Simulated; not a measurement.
# La5Bi5, PBE: a self-consistent calculation at fixed positions

Program: an electronic-structure code (development build), plane waves with its own PAW datasets. The cell is a slab in vacuum. It was generated, and needn't be a real material.

## Input

Lengths are in Å, energies in eV and positions fractional. Keys for the starting density, mixing and convergence are left out.

```yaml
crystal:
  lattice:
    - [4.691651, 0.0, 0.0]
    - [-2.262661, 3.94876, 0.0]
    - [0.0, 0.0, 31.550305]
  atoms:
    - { symbol: La, position: [0.281594, 0.734456, 0.082768] }
    - { symbol: La, position: [0.597941, 0.320955, 0.205243] }
    - { symbol: La, position: [0.951582, 0.939412, 0.325708] }
    - { symbol: La, position: [0.342718, 0.544671, 0.444047] }
    - { symbol: La, position: [0.712127, 0.201871, 0.558969] }
    - { symbol: Bi, position: [0.557268, 0.359872, 0.031777] }
    - { symbol: Bi, position: [0.942662, 0.025657, 0.149603] }
    - { symbol: Bi, position: [0.331164, 0.688589, 0.266687] }
    - { symbol: Bi, position: [0.664617, 0.263821, 0.385052] }
    - { symbol: Bi, position: [0.006031, 0.879227, 0.499349] }
kpoints:
  mp_grid: { grid: [5, 5, 1], shift: [0.0, 0.5, 0.0] }
magnetization:
  spin_polarized: false
scf:
  occupations: { method: fermi_dirac }
  lower_state_search: "off"
hamiltonian:
  pseudopotentials: { kind: paw }
  xc: pbe
basis:
  ecutwfc: 420
```

## Result

- Free energy: -93239.4013 eV per cell, -9323.9401 eV per atom (its zero depends on the PAW datasets)
- Energy extrapolated to zero smearing: -93239.2303 eV per cell
- Valence electrons: 130
- k-points at the start of the run: 13
- Spin: not polarised

Electrons near each atom are the smooth valence density's integral over a sphere (radii in Å: La 1.40, Bi 1.40). The spheres may overlap, only waves up to 11 Å⁻¹ are summed, and the values aren't ionic charges.

| Atom | Electrons |
|---|---|
| La 1 | 8.25 |
| La 2 | 8.22 |
| La 3 | 8.22 |
| La 4 | 8.24 |
| La 5 | 8.15 |
| Bi 6 | 12.93 |
| Bi 7 | 13.03 |
| Bi 8 | 13.07 |
| Bi 9 | 13.08 |
| Bi 10 | 13.08 |

Long-wave Fourier components of the smooth valence density, as its integral over the cell times exp(-iG·r), in electrons:

| h k l | d, Å | Re | Im |
|---|---|---|---|
| 0 0 1 | 31.550 | -17.1 | -65.1 |
| 0 0 2 | 15.775 | 17.3 | -8.25 |
| 0 0 3 | 10.517 | -10.4 | -12.6 |
| 0 0 4 | 7.888 | 10.1 | -12.2 |
| 0 0 5 | 6.310 | -2.00 | -3.24 |
| 0 0 6 | 5.258 | 3.96 | -12.9 |
| 0 0 7 | 4.507 | 2.69 | -2.16 |
| 1 0 0 | 4.071 | -5.03 | 6.84 |
| 1 0 1 | 4.037 | -11.3 | -1.75 |
| 1 0 -1 | 4.037 | -9.01 | -8.67 |
| 1 -1 0 | 3.996 | -0.12 | -8.35 |
| 1 -1 1 | 3.965 | 6.99 | -1.04 |
| 1 -1 -1 | 3.965 | 1.27 | -0.88 |
| 0 1 0 | 3.949 | 4.73 | -4.26 |

This state isn't known to be the ground state.
